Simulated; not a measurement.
# CrCl2, HSE06: a self-consistent calculation at fixed positions

Program: an electronic-structure code (development build), plane waves with its own PAW datasets. The cell is a known structure type with other elements put in, at an estimated volume. It was generated, and needn't be a real material.

## Input

Lengths are in Å, energies in eV and positions fractional. Keys for the starting density, mixing and convergence are left out.

```yaml
crystal:
  lattice:
    - [3.617954, 0.0, 0.0]
    - [-1.808977, 3.133242, 0.0]
    - [0.0, -2.088824, 5.900573]
  atoms:
    - { symbol: Cr, position: [0.0, 0.0, 0.0], spin: 3.0 }
    - { symbol: Cl, position: [0.25, 0.5, 0.75] }
    - { symbol: Cl, position: [0.75, 0.5, 0.25] }
kpoints:
  mp_grid: { grid: [6, 6, 3], shift: [0, 0, 0] }
magnetization:
  spin_polarized: true
scf:
  occupations: { method: fermi_dirac, width: 0.0252 }
hamiltonian:
  pseudopotentials: { kind: paw }
  xc: hse06
basis:
  ecutwfc: 420
```

## Result

- Free energy: -5540.8759 eV per cell, -1846.9586 eV per atom (its zero depends on the PAW datasets)
- Energy extrapolated to zero smearing: -5540.8759 eV per cell
- Valence electrons: 28
- k-points at the start of the run: 34
- Spin: collinear
- Total spin moment of the cell: about 4.0 μB

Electrons near each atom are the smooth valence density's integral over a sphere (radii in Å: Cr 1.40, Cl 1.28). The spheres may overlap, only waves up to 11 Å⁻¹ are summed, and the values aren't ionic charges. The spin moments are the program's own, from other spheres that don't overlap.

| Atom | Electrons | Spin moment, μB |
|---|---|---|
| Cr 1 | 12.84 | 3.58 |
| Cl 2 | 6.26 | 0.02 |
| Cl 3 | 6.26 | 0.02 |

Long-wave Fourier components of the smooth valence density, as the integral over the cell of the density times exp(-iG·r), in electrons:

| h k l | d, Å | Re | Im |
|---|---|---|---|
| 0 0 1 | 5.901 | 12.2 | 0.00 |
| 0 1 -1 | 3.085 | 9.50 | 0.00 |
| 1 0 0 | 3.085 | 9.45 | 0.00 |
| 1 -1 0 | 3.085 | 9.45 | 0.00 |
| 0 1 0 | 2.954 | 2.37 | 0.00 |
| 1 0 -1 | 2.954 | 2.37 | 0.00 |
| 1 -1 1 | 2.954 | 2.37 | 0.00 |
| 0 0 2 | 2.950 | 2.43 | 0.00 |
| 0 1 -2 | 2.557 | 13.9 | 0.00 |
| 1 0 1 | 2.557 | 13.7 | 0.00 |
| 1 -1 -1 | 2.557 | 13.7 | 0.00 |
| 0 1 1 | 2.346 | 7.69 | 0.00 |
| 1 0 -2 | 2.346 | 7.75 | 0.00 |
| 1 -1 2 | 2.346 | 7.75 | 0.00 |

This state isn't known to be the ground state.
